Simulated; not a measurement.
# Zn2Bi2Ba2, a composed functional: a self-consistent calculation at fixed positions

Program: an electronic-structure code (development build), plane waves with its own PAW datasets. The cell is a known structure type with other elements put in, at an estimated volume. It was generated, and needn't be a real material.

## Input

Lengths are in Å, energies in eV and positions fractional. Keys for the starting density, mixing and convergence are left out.

```yaml
crystal:
  lattice:
    - [4.7633, 0.0, 0.0]
    - [-2.38165, 4.125141, 0.0]
    - [0.0, 0.0, 9.645658]
  atoms:
    - { symbol: Zn, position: [0.3333, 0.6667, 0.75] }
    - { symbol: Zn, position: [0.6666, 0.3333, 0.25] }
    - { symbol: Bi, position: [0.3333, 0.6667, 0.25] }
    - { symbol: Bi, position: [0.6666, 0.3333, 0.75] }
    - { symbol: Ba, position: [0.0, 0.0, 0.0] }
    - { symbol: Ba, position: [0.0, 0.0, 0.5] }
kpoints:
  mp_grid: { grid: [3, 3, 1], shift: [0, 0, 0] }
magnetization:
  spin_polarized: false
scf:
  occupations: { method: fermi_dirac }
hamiltonian:
  pseudopotentials: { kind: paw }
  xc: { preset: r2scan0, exx: 0.206 }
basis:
  ecutwfc: 500
```

## Result

The hybrid ran on the mesh above. Its free energy and density were then corrected to a 4×4×2 mesh, by adding the change that an r2SCAN run showed between the two meshes.

- Free energy: -43400.1744 eV per cell, -7233.3624 eV per atom (its zero depends on the PAW datasets)
- Valence electrons: 74
- k-points at the start of the run: 4
- Spin: not polarised

Electrons near each atom are the smooth valence density's integral over a sphere (radii in Å: Zn 1.40, Bi 1.40, Ba 1.40). The spheres may overlap, only waves up to 11 Å⁻¹ are summed, and the values aren't ionic charges.

| Atom | Electrons |
|---|---|
| Zn 1 | 11.20 |
| Zn 2 | 11.20 |
| Bi 3 | 13.01 |
| Bi 4 | 13.01 |
| Ba 5 | 7.37 |
| Ba 6 | 7.37 |

Long-wave Fourier components of the smooth valence density, as its integral over the cell times exp(-iG·r), in electrons:

| h k l | d, Å | Re | Im |
|---|---|---|---|
| 0 0 2 | 4.823 | -31.1 | 0.00 |
| 0 1 0 | 4.125 | -9.57 | 0.00 |
| 1 0 0 | 4.125 | -9.59 | -0.01 |
| 1 -1 0 | 4.125 | -9.59 | -0.01 |
| 0 1 1 | 3.793 | 0.75 | 0.00 |
| 0 1 -1 | 3.793 | -0.75 | 0.00 |
| 1 0 1 | 3.793 | -0.75 | 0.00 |
| 1 0 -1 | 3.793 | 0.75 | 0.00 |
| 1 -1 1 | 3.793 | 0.75 | 0.00 |
| 1 -1 -1 | 3.793 | -0.75 | 0.00 |
| 0 1 2 | 3.135 | 24.2 | 0.00 |
| 0 1 -2 | 3.135 | 24.2 | 0.00 |
| 1 0 2 | 3.135 | 24.2 | 0.01 |
| 1 0 -2 | 3.135 | 24.2 | 0.01 |

This state isn't known to be the ground state.
